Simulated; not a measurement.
# WCoBa2O6, PBE +U: a self-consistent calculation at fixed positions

Program: an electronic-structure code (development build), plane waves with its own PAW datasets. The cell is a known structure type with other elements put in, then strained and with its atoms displaced. It was generated, and needn't be a real material.

## Input

Lengths are in Å, energies in eV and positions fractional. Keys for the starting density, mixing and convergence are left out.

```yaml
crystal:
  lattice:
    - [-2.737277, 2.958197, 4.156094]
    - [2.784557, -2.733399, 4.030362]
    - [2.964367, 2.960489, -3.996875]
  atoms:
    - { symbol: W, position: [0.990223, 0.053421, 0.02592], spin: 1.0 }
    - { symbol: Co, position: [0.531383, 0.537798, 0.036272], spin: -3.0 }
    - { symbol: Ba, position: [0.755776, 0.224917, 0.503449] }
    - { symbol: Ba, position: [0.217671, 0.746138, 0.493876] }
    - { symbol: O, position: [0.229321, 0.226305, 0.449514] }
    - { symbol: O, position: [0.21474, 0.75883, 0.986789] }
    - { symbol: O, position: [0.73921, 0.77017, 0.509491] }
    - { symbol: O, position: [0.739359, 0.225332, 0.027182] }
    - { symbol: O, position: [0.213412, 0.183281, 0.956898] }
    - { symbol: O, position: [0.742965, 0.764422, 0.0208] }
kpoints:
  mp_grid: { grid: [4, 4, 4], shift: [0.0, 0.5, 0.5] }
magnetization:
  spin_polarized: true
scf:
  occupations: { method: fermi_dirac }
hamiltonian:
  pseudopotentials: { kind: paw }
  xc: pbe
  hubbard:
    projectors: all-electron-ortho-atomic
    sites: [{ species: Co, l: d, u: 5.44, j: 0.55 }]
basis:
  ecutwfc: 420
```

## Result

- Free energy: -30819.5504 eV per cell, -3081.9550 eV per atom (its zero depends on the PAW datasets)
- Energy extrapolated to zero smearing: -30819.5503 eV per cell
- Valence electrons: 87
- k-points at the start of the run: 32
- Spin: collinear
- Total spin moment of the cell: about -3.0 μB

Electrons near each atom are the smooth valence density's integral over a sphere (radii in Å: W 1.40, Co 1.39, Ba 1.40, O 0.95). The spheres may overlap, only waves up to 11 Å⁻¹ are summed, and the values aren't ionic charges. The spin moments are the program's own, from other spheres that don't overlap.

| Atom | Electrons | Spin moment, μB |
|---|---|---|
| W 1 | 13.85 | -0.02 |
| Co 2 | 16.52 | -2.43 |
| Ba 3 | 7.43 | 0.00 |
| Ba 4 | 7.41 | 0.00 |
| O 5 | 5.75 | -0.01 |
| O 6 | 5.66 | -0.03 |
| O 7 | 5.67 | -0.04 |
| O 8 | 5.90 | -0.02 |
| O 9 | 5.79 | -0.01 |
| O 10 | 5.71 | -0.05 |

Eigenvalues of the Hubbard occupation matrices (spin up; spin down):

- Co 2 3d: 0.07 0.10 0.13 0.99 0.99; 0.99 0.99 0.99 1.00 1.00

Long-wave Fourier components of the smooth valence density, as its integral over the cell times exp(-iG·r), in electrons:

| h k l | d, Å | Re | Im |
|---|---|---|---|
| 1 0 0 | 4.911 | -0.34 | 4.00 |
| 0 1 0 | 4.715 | 1.56 | 1.03 |
| 1 0 -1 | 4.677 | -5.75 | 1.32 |
| 0 1 -1 | 4.667 | -2.17 | -1.30 |
| 0 0 1 | 4.281 | 22.6 | -5.95 |
| 1 1 -1 | 4.089 | 22.8 | -5.84 |
| 1 -1 0 | 3.962 | 22.4 | 3.86 |
| 1 1 0 | 3.026 | 16.9 | -7.82 |
| 1 -1 1 | 2.949 | 17.1 | -2.67 |
| 1 1 -2 | 2.892 | 16.2 | 3.82 |
| 2 0 -1 | 2.889 | 16.5 | -3.20 |
| 1 -1 -1 | 2.868 | 14.7 | 5.08 |
| 0 2 -1 | 2.803 | 15.8 | -9.38 |
| 1 0 1 | 2.614 | -3.03 | 4.27 |

This state isn't known to be the ground state.
